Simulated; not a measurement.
# Cs4Cd4Br12, r2SCAN: a self-consistent calculation at fixed positions

Program: an electronic-structure code (development build), plane waves with its own PAW datasets. The cell is a crystal's, with a point defect. It was generated, and needn't be a real material.

## Input

Lengths are in Å, energies in eV and positions fractional. Keys for the starting density, mixing and convergence are left out.

```yaml
crystal:
  lattice:
    - [3.681296, 6.336312, -0.080599]
    - [-4.009312, 6.4445, 6.552668]
    - [3.924668, -6.558015, 6.616843]
  atoms:
    - { symbol: Cs, position: [0.335162, 0.484089, 0.146674] }
    - { symbol: Cs, position: [0.339201, 0.995649, 0.658343] }
    - { symbol: Cs, position: [0.653056, 0.906588, 0.233244] }
    - { symbol: Cs, position: [0.664738, 0.403436, 0.735638] }
    - { symbol: Cd, position: [0.009101, 0.178271, 0.189813] }
    - { symbol: Cd, position: [0.012567, 0.678306, 0.704114] }
    - { symbol: Br, position: [0.00269, 0.436952, 0.432427] }
    - { symbol: Cd, position: [0.998957, 0.927957, 0.945369] }
    - { symbol: Br, position: [0.328819, 0.233774, 0.394382] }
    - { symbol: Br, position: [0.317785, 0.731143, 0.885235] }
    - { symbol: Br, position: [0.15097, 0.652307, 0.494979] }
    - { symbol: Br, position: [0.168511, 0.142112, 0.988382] }
    - { symbol: Br, position: [0.833827, 0.481293, 0.155469] }
    - { symbol: Br, position: [0.833771, 0.989972, 0.66503] }
    - { symbol: Br, position: [0.67704, 0.657157, 0.479727] }
    - { symbol: Br, position: [0.65936, 0.136073, 0.976607] }
    - { symbol: Br, position: [0.843783, 0.237016, 0.400599] }
    - { symbol: Cd, position: [0.830319, 0.749293, 0.906844] }
    - { symbol: Br, position: [0.162505, 0.912198, 0.234788] }
    - { symbol: Br, position: [0.163081, 0.407994, 0.739496] }
kpoints:
  mp_grid: { grid: [3, 2, 2], shift: [0.0, 0.5, 0.5] }
magnetization:
  spin_polarized: false
scf:
  occupations: { method: fermi_dirac }
  lower_state_search: "off"
hamiltonian:
  pseudopotentials: { kind: paw }
  xc: r2scan
basis:
  ecutwfc: 500
```

## Result

- Free energy: -89349.4494 eV per cell, -4467.4725 eV per atom (its zero depends on the PAW datasets)
- Energy extrapolated to zero smearing: -89349.3422 eV per cell
- Valence electrons: 200
- k-points at the start of the run: 6
- Spin: not polarised

Electrons near each atom are the smooth valence density's integral over a sphere (radii in Å: Cs 1.40, Cd 1.40, Br 1.40). The spheres may overlap, only waves up to 11 Å⁻¹ are summed, and the values aren't ionic charges.

| Atom | Electrons |
|---|---|
| Cs 1 | 6.67 |
| Cs 2 | 6.68 |
| Cs 3 | 6.68 |
| Cs 4 | 6.67 |
| Cd 5 | 18.72 |
| Cd 6 | 18.82 |
| Br 7 | 6.18 |
| Cd 8 | 18.82 |
| Br 9 | 6.15 |
| Br 10 | 6.20 |
| Br 11 | 6.12 |
| Br 12 | 6.16 |
| Br 13 | 6.14 |
| Br 14 | 6.12 |
| Br 15 | 6.12 |
| Br 16 | 6.13 |
| Br 17 | 6.09 |
| Cd 18 | 18.80 |
| Br 19 | 6.17 |
| Br 20 | 6.16 |

Long-wave Fourier components of the smooth valence density, as the integral over the cell of the density times exp(-iG·r), in electrons:

| h k l | d, Å | Re | Im |
|---|---|---|---|
| 0 1 0 | 9.400 | 12.7 | 17.9 |
| 0 0 1 | 9.378 | 25.0 | 12.3 |
| 0 1 -1 | 6.696 | 66.9 | 16.2 |
| 0 1 1 | 6.584 | -15.3 | 1.99 |
| 1 0 -1 | 6.462 | 22.5 | 1.07 |
| 1 0 0 | 6.442 | 64.4 | 8.07 |
| 1 1 -1 | 6.413 | 55.6 | 14.2 |
| 1 1 0 | 6.344 | -1.55 | 12.7 |
| 0 2 0 | 4.700 | -14.5 | -9.24 |
| 0 0 2 | 4.689 | -9.07 | 4.18 |
| 1 -1 0 | 4.663 | 20.4 | -11.1 |
| 1 -1 -1 | 4.652 | -1.59 | 2.23 |
| 1 1 -2 | 4.636 | 14.2 | 10.6 |
| 1 0 -2 | 4.635 | 6.17 | 6.23 |

This state isn't known to be the ground state.
